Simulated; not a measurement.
# MgS2Be2, PBE: a self-consistent calculation at fixed positions

Program: an electronic-structure code (development build), plane waves with its own PAW datasets. The cell is a known structure type with other elements put in, at an estimated volume. It was generated, and needn't be a real material.

## Input

Lengths are in Å, energies in eV and positions fractional. Keys for the starting density, mixing and convergence are left out.

```yaml
crystal:
  lattice:
    - [1.725371, 2.988424, 0.0]
    - [-1.725371, 2.988424, 0.0]
    - [0.0, 0.0, 5.940979]
  atoms:
    - { symbol: Mg, position: [0.0, 0.0, 0.0] }
    - { symbol: S, position: [0.33333, 0.33334, 0.2759] }
    - { symbol: S, position: [0.66667, 0.66666, 0.7241] }
    - { symbol: Be, position: [0.33333, 0.33334, 0.622] }
    - { symbol: Be, position: [0.66667, 0.66666, 0.378] }
kpoints:
  mp_grid: { grid: [6, 6, 3], shift: [0.0, 0.0, 0.0] }
magnetization:
  spin_polarized: false
scf:
  occupations: { method: cold, width: 0.0103 }
  lower_state_search: "off"
hamiltonian:
  pseudopotentials: { kind: paw }
  xc: pbe
basis:
  ecutwfc: 420
```

## Result

- Free energy: -3913.6848 eV per cell, -782.7370 eV per atom (its zero depends on the PAW datasets)
- Energy extrapolated to zero smearing: -3913.6848 eV per cell
- Valence electrons: 26
- k-points at the start of the run: 17
- Spin: not polarised

Electrons near each atom are the smooth valence density's integral over a sphere (radii in Å: Mg 1.40, S 1.32, Be 1.31). The spheres may overlap, only waves up to 11 Å⁻¹ are summed, and the values aren't ionic charges.

| Atom | Electrons |
|---|---|
| Mg 1 | 9.21 |
| S 2 | 5.76 |
| S 3 | 5.76 |
| Be 4 | 2.70 |
| Be 5 | 2.70 |

Long-wave Fourier components of the smooth valence density, as its integral over the cell times exp(-iG·r), in electrons:

| h k l | d, Å | Re | Im |
|---|---|---|---|
| 0 0 1 | 5.941 | 5.21 | 0.00 |
| 1 1 0 | 2.988 | 3.89 | 0.00 |
| 0 1 0 | 2.988 | 3.89 | 0.00 |
| 1 0 0 | 2.988 | 3.89 | 0.00 |
| 0 0 2 | 2.970 | 2.30 | 0.00 |
| 1 1 1 | 2.670 | 10.4 | 0.00 |
| 1 1 -1 | 2.670 | 4.23 | 0.00 |
| 0 1 1 | 2.670 | 4.23 | 0.00 |
| 0 1 -1 | 2.670 | 10.4 | 0.00 |
| 1 0 1 | 2.670 | 4.23 | 0.00 |
| 1 0 -1 | 2.670 | 10.4 | 0.00 |
| 1 1 2 | 2.107 | 6.50 | 0.00 |
| 1 1 -2 | 2.107 | 7.35 | 0.00 |
| 0 1 2 | 2.107 | 7.35 | 0.00 |

This state isn't known to be the ground state.
